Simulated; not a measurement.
# SeBr2Cl6, PBE: a self-consistent calculation at fixed positions

Program: an electronic-structure code (development build), plane waves with its own PAW datasets. The cell is a known structure type with other elements put in, at an estimated volume. It was generated, and needn't be a real material.

## Input

Lengths are in Å, energies in eV and positions fractional. Keys for the starting density, mixing and convergence are left out.

```yaml
crystal:
  lattice:
    - [0.0, 5.037485, 5.037485]
    - [5.037485, 0.0, 5.037485]
    - [5.037485, 5.037485, 0.0]
  atoms:
    - { symbol: Se, position: [0.0, 0.0, 0.0] }
    - { symbol: Br, position: [0.25, 0.25, 0.25] }
    - { symbol: Br, position: [0.75, 0.75, 0.75] }
    - { symbol: Cl, position: [0.765, 0.235, 0.235] }
    - { symbol: Cl, position: [0.235, 0.765, 0.235] }
    - { symbol: Cl, position: [0.235, 0.765, 0.765] }
    - { symbol: Cl, position: [0.765, 0.235, 0.765] }
    - { symbol: Cl, position: [0.235, 0.235, 0.765] }
    - { symbol: Cl, position: [0.765, 0.765, 0.235] }
kpoints:
  mp_grid: { grid: [3, 3, 3], shift: [0.0, 0.0, 0.0] }
magnetization:
  spin_polarized: false
scf:
  occupations: { method: fermi_dirac, width: 0.0258 }
  lower_state_search: "off"
hamiltonian:
  pseudopotentials: { kind: paw }
  xc: pbe
basis:
  ecutwfc: 420
```

## Result

- Free energy: -17510.2270 eV per cell, -1945.5808 eV per atom (its zero depends on the PAW datasets)
- Energy extrapolated to zero smearing: -17510.1963 eV per cell
- Valence electrons: 72
- k-points at the start of the run: 4
- Spin: not polarised

Electrons near each atom are the smooth valence density's integral over a sphere (radii in Å: Se 1.40, Br 1.40, Cl 1.28). The spheres may overlap, only waves up to 11 Å⁻¹ are summed, and the values aren't ionic charges.

| Atom | Electrons |
|---|---|
| Se 1 | 14.97 |
| Br 2 | 5.65 |
| Br 3 | 5.65 |
| Cl 4 | 6.07 |
| Cl 5 | 6.07 |
| Cl 6 | 6.07 |
| Cl 7 | 6.07 |
| Cl 8 | 6.07 |
| Cl 9 | 6.07 |

Long-wave Fourier components of the smooth valence density, as its integral over the cell times exp(-iG·r), in electrons:

| h k l | d, Å | Re | Im |
|---|---|---|---|
| 0 0 1 | 5.817 | 17.2 | 0.00 |
| 0 1 0 | 5.817 | 17.2 | 0.00 |
| 1 0 0 | 5.817 | 17.2 | 0.00 |
| 1 1 1 | 5.817 | 17.2 | 0.00 |
| 0 1 1 | 5.037 | 14.3 | 0.00 |
| 1 0 1 | 5.037 | 14.3 | 0.00 |
| 1 1 0 | 5.037 | 14.3 | 0.00 |
| 0 1 -1 | 3.562 | 10.6 | 0.00 |
| 1 0 -1 | 3.562 | 10.6 | 0.00 |
| 1 1 2 | 3.562 | 10.6 | 0.00 |
| 1 2 1 | 3.562 | 10.6 | 0.00 |
| 1 -1 0 | 3.562 | 10.6 | 0.00 |
| 2 1 1 | 3.562 | 10.6 | 0.00 |
| 0 1 2 | 3.038 | 10.0 | 0.00 |

This state isn't known to be the ground state.
